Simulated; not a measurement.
# Li4Se8Ga4, r2SCAN: a self-consistent calculation at fixed positions

Program: an electronic-structure code (development build), plane waves with its own PAW datasets. The cell is a known structure type with other elements put in, at an estimated volume, with no exact symmetry. It was generated, and needn't be a real material.

## Input

Lengths are in Å, energies in eV and positions fractional. Keys for the starting density, mixing and convergence are left out.

```yaml
crystal:
  lattice:
    - [6.77047792, -0.02803531, 0.10586361]
    - [-0.03379982, 8.10524106, -0.28727993]
    - [0.10126141, -0.22791945, 6.60001046]
  atoms:
    - { symbol: Li, position: [0.395925, 0.871565, 0.107696] }
    - { symbol: Li, position: [0.589637, 0.118512, 0.622225] }
    - { symbol: Li, position: [0.090884, 0.381923, 0.608364] }
    - { symbol: Li, position: [0.928814, 0.614612, 0.134583] }
    - { symbol: Se, position: [0.907974, 0.637684, 0.50487] }
    - { symbol: Se, position: [0.119947, 0.380039, 0.015063] }
    - { symbol: Se, position: [0.594512, 0.132661, 0.001757] }
    - { symbol: Se, position: [0.401921, 0.853146, 0.494094] }
    - { symbol: Se, position: [0.054015, 0.871551, 0.989446] }
    - { symbol: Se, position: [0.938844, 0.108019, 0.496715] }
    - { symbol: Se, position: [0.435552, 0.381655, 0.460523] }
    - { symbol: Se, position: [0.591899, 0.619666, 0.989264] }
    - { symbol: Ga, position: [0.078622, 0.860065, 0.607108] }
    - { symbol: Ga, position: [0.919206, 0.122987, 0.120067] }
    - { symbol: Ga, position: [0.436478, 0.361344, 0.126207] }
    - { symbol: Ga, position: [0.572734, 0.598626, 0.609588] }
kpoints:
  mp_grid: { grid: [3, 3, 3], shift: [0.5, 0.5, 0.5] }
magnetization:
  spin_polarized: false
scf:
  occupations: { method: fermi_dirac }
  lower_state_search: "off"
hamiltonian:
  pseudopotentials: { kind: paw }
  xc: r2scan
basis:
  ecutwfc: 500
```

## Result

- Free energy: -59821.8790 eV per cell, -3738.8674 eV per atom (its zero depends on the PAW datasets)
- Energy extrapolated to zero smearing: -59821.8790 eV per cell
- Valence electrons: 192
- k-points at the start of the run: 14
- Spin: not polarised

Electrons near each atom are the smooth valence density's integral over a sphere (radii in Å: Li 1.40, Se 1.40, Ga 1.40). The spheres may overlap, only waves up to 11 Å⁻¹ are summed, and the values aren't ionic charges.

| Atom | Electrons |
|---|---|
| Li 1 | 2.80 |
| Li 2 | 2.75 |
| Li 3 | 2.75 |
| Li 4 | 2.98 |
| Se 5 | 15.31 |
| Se 6 | 15.17 |
| Se 7 | 15.26 |
| Se 8 | 15.19 |
| Se 9 | 15.17 |
| Se 10 | 15.16 |
| Se 11 | 15.43 |
| Se 12 | 15.10 |
| Ga 13 | 12.35 |
| Ga 14 | 12.08 |
| Ga 15 | 12.51 |
| Ga 16 | 12.26 |

Long-wave Fourier components of the smooth valence density, as the integral over the cell of the density times exp(-iG·r), in electrons:

| h k l | d, Å | Re | Im |
|---|---|---|---|
| 0 1 0 | 8.090 | -2.90 | 2.32 |
| 1 0 0 | 6.768 | 0.07 | 0.84 |
| 0 0 1 | 6.585 | -1.19 | -5.35 |
| 0 1 -1 | 5.291 | 22.0 | -24.0 |
| 1 -1 0 | 5.208 | 30.0 | -5.19 |
| 1 1 0 | 5.174 | 29.2 | 7.42 |
| 0 1 1 | 4.941 | -20.1 | -21.0 |
| 1 0 1 | 4.794 | -3.17 | 5.30 |
| 1 0 -1 | 4.649 | 1.18 | -0.07 |
| 1 -1 1 | 4.228 | 7.46 | 8.24 |
| 1 1 -1 | 4.111 | -15.5 | 13.7 |
| 0 2 0 | 4.045 | -1.36 | 0.23 |
| 1 1 1 | 4.027 | 3.16 | 14.3 |
| 1 -1 -1 | 3.956 | -8.41 | 11.9 |

This state isn't known to be the ground state.
